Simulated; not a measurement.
# Y2Mn2O6, PBE +U: a self-consistent calculation at fixed positions

Program: an electronic-structure code (development build), plane waves with its own PAW datasets. The cell is strained, with displaced atoms. It was generated, and needn't be a real material.

## Input

Lengths are in Å, energies in eV and positions fractional. Keys for the starting density, mixing and convergence are left out.

```yaml
crystal:
  lattice:
    - [1.937313, 3.061083, -0.084005]
    - [-3.744059, -0.075388, 0.003587]
    - [-0.01122, -0.296901, 11.652656]
  atoms:
    - { symbol: "Y", position: [0.023835, 0.018143, 0.999489] }
    - { symbol: "Y", position: [0.020783, 0.037076, 0.506007] }
    - { symbol: Mn, position: [0.669547, 0.34949, 0.26084] }
    - { symbol: Mn, position: [0.337645, 0.650224, 0.737807] }
    - { symbol: O, position: [0.002404, 0.025332, 0.255184] }
    - { symbol: O, position: [0.022491, 0.024674, 0.744834] }
    - { symbol: O, position: [0.683905, 0.326962, 0.082308] }
    - { symbol: O, position: [0.297198, 0.646843, 0.579898] }
    - { symbol: O, position: [0.713301, 0.370419, 0.41607] }
    - { symbol: O, position: [0.268585, 0.637712, 0.925795] }
kpoints:
  mp_grid: { grid: [6, 6, 2], shift: [0.5, 0.5, 0.0] }
magnetization:
  spin_polarized: true
scf:
  occupations: { method: fermi_dirac }
hamiltonian:
  pseudopotentials: { kind: paw }
  xc: pbe
  hubbard:
    projectors: all-electron-ortho-atomic
    sites: [{ species: Mn, l: d, u_eff: 5.94 }]
    double_counting: amf
basis:
  ecutwfc: 420
```

## Result

- Free energy: -18915.8739 eV per cell, -1891.5874 eV per atom (its zero depends on the PAW datasets)
- Energy extrapolated to zero smearing: -18915.8727 eV per cell
- Valence electrons: 88
- k-points at the start of the run: 36
- Spin: collinear
- Total spin moment of the cell: about 0.0 μB

Electrons near each atom are the smooth valence density's integral over a sphere (radii in Å: Y 1.40, Mn 1.40, O 0.95). The spheres may overlap, only waves up to 11 Å⁻¹ are summed, and the values aren't ionic charges. The spin moments are the program's own, from other spheres that don't overlap.

| Atom | Electrons | Spin moment, μB |
|---|---|---|
| Y 1 | 9.07 | 0.00 |
| Y 2 | 9.04 | 0.00 |
| Mn 3 | 14.68 | 0.00 |
| Mn 4 | 14.60 | 0.00 |
| O 5 | 5.63 | 0.01 |
| O 6 | 5.64 | 0.01 |
| O 7 | 5.71 | 0.02 |
| O 8 | 5.82 | -0.02 |
| O 9 | 5.79 | -0.02 |
| O 10 | 5.70 | 0.01 |

Long-wave Fourier components of the smooth valence density, as its integral over the cell times exp(-iG·r), in electrons:

| h k l | d, Å | Re | Im |
|---|---|---|---|
| 0 0 1 | 11.640 | -2.25 | -0.04 |
| 0 0 2 | 5.820 | -8.00 | -0.96 |
| 0 0 3 | 3.880 | 6.76 | 0.79 |
| 1 -1 0 | 3.241 | 0.63 | 0.99 |
| 1 -1 -1 | 3.146 | 25.3 | -1.66 |
| 0 1 0 | 3.123 | -3.42 | -3.62 |
| 1 -1 1 | 3.100 | -26.0 | -0.25 |
| 0 1 -1 | 3.037 | 25.0 | -0.30 |
| 1 0 0 | 3.018 | 4.56 | -2.25 |
| 0 1 1 | 2.996 | -22.1 | 0.01 |
| 1 0 -1 | 2.960 | -26.0 | -0.78 |
| 0 0 4 | 2.910 | 30.4 | -0.23 |
| 1 0 1 | 2.885 | 26.4 | -0.09 |
| 1 -1 -2 | 2.867 | 0.06 | 0.05 |

This state isn't known to be the ground state.
